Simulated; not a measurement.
# Ba3Cr2O8, PBE: a self-consistent calculation at fixed positions

Program: an electronic-structure code (development build), plane waves with its own PAW datasets. The cell matches entry 2216715 of the Crystallography Open Database, at 1.031 times its volume per atom.

## Input

Lengths are in Å, energies in eV and positions fractional. Keys for the starting density, mixing and convergence are left out.

```yaml
crystal:
  lattice:
    - [5.804131, 0.0, 0.0]
    - [-2.902066, 5.026529, 0.0]
    - [-2.902066, 1.67551, 7.202811]
  atoms:
    - { symbol: Ba, position: [0.0, 0.0, 0.0] }
    - { symbol: Ba, position: [0.20592, 0.79408, 0.61776] }
    - { symbol: Ba, position: [0.79408, 0.20592, 0.38224] }
    - { symbol: Cr, position: [0.40704, 0.59296, 0.22112] }
    - { symbol: Cr, position: [0.59296, 0.40704, 0.77888] }
    - { symbol: O, position: [0.72703, 0.27297, 0.69613] }
    - { symbol: O, position: [0.72703, 0.75793, 0.69613] }
    - { symbol: O, position: [0.24207, 0.27297, 0.69613] }
    - { symbol: O, position: [0.27297, 0.72703, 0.30387] }
    - { symbol: O, position: [0.75793, 0.72703, 0.30387] }
    - { symbol: O, position: [0.27297, 0.24207, 0.30387] }
    - { symbol: O, position: [0.32872, 0.67128, 0.98616] }
    - { symbol: O, position: [0.67128, 0.32872, 0.01384] }
kpoints:
  mp_grid: { grid: [4, 4, 3], shift: [0.5, 0.5, 0.5] }
magnetization:
  spin_polarized: false
scf:
  occupations: { method: fermi_dirac }
  lower_state_search: "off"
hamiltonian:
  pseudopotentials: { kind: paw }
  xc: pbe
basis:
  ecutwfc: 420
```

## Result

- Free energy: -29156.4673 eV per cell, -2242.8052 eV per atom (its zero depends on the PAW datasets)
- Energy extrapolated to zero smearing: -29156.2796 eV per cell
- Valence electrons: 106
- k-points at the start of the run: 16
- Spin: not polarised

Electrons near each atom are the smooth valence density's integral over a sphere (radii in Å: Ba 1.40, Cr 1.40, O 0.95). The spheres may overlap, only waves up to 11 Å⁻¹ are summed, and the values aren't ionic charges.

| Atom | Electrons |
|---|---|
| Ba 1 | 7.34 |
| Ba 2 | 7.36 |
| Ba 3 | 7.36 |
| Cr 4 | 15.85 |
| Cr 5 | 15.85 |
| O 6 | 5.67 |
| O 7 | 5.67 |
| O 8 | 5.67 |
| O 9 | 5.67 |
| O 10 | 5.67 |
| O 11 | 5.67 |
| O 12 | 5.66 |
| O 13 | 5.66 |

Long-wave Fourier components of the smooth valence density, as its integral over the cell times exp(-iG·r), in electrons:

| h k l | d, Å | Re | Im |
|---|---|---|---|
| 0 0 1 | 7.203 | 0.77 | 0.00 |
| 0 1 0 | 4.896 | -17.3 | 0.00 |
| 1 0 0 | 4.896 | -17.3 | 0.00 |
| 1 -1 -1 | 4.896 | -17.3 | 0.00 |
| 1 0 -1 | 4.557 | 9.63 | 0.00 |
| 1 -1 0 | 4.557 | 9.63 | 0.00 |
| 0 1 1 | 4.557 | 9.63 | 0.00 |
| 0 1 -1 | 3.680 | -17.8 | 0.00 |
| 1 0 1 | 3.680 | -17.8 | 0.00 |
| 1 -1 -2 | 3.680 | -17.8 | 0.00 |
| 0 0 2 | 3.601 | -27.2 | 0.00 |
| 0 1 2 | 3.277 | 20.8 | 0.00 |
| 1 0 -2 | 3.277 | 20.8 | 0.00 |
| 1 -1 1 | 3.277 | 20.8 | 0.00 |

This state isn't known to be the ground state.
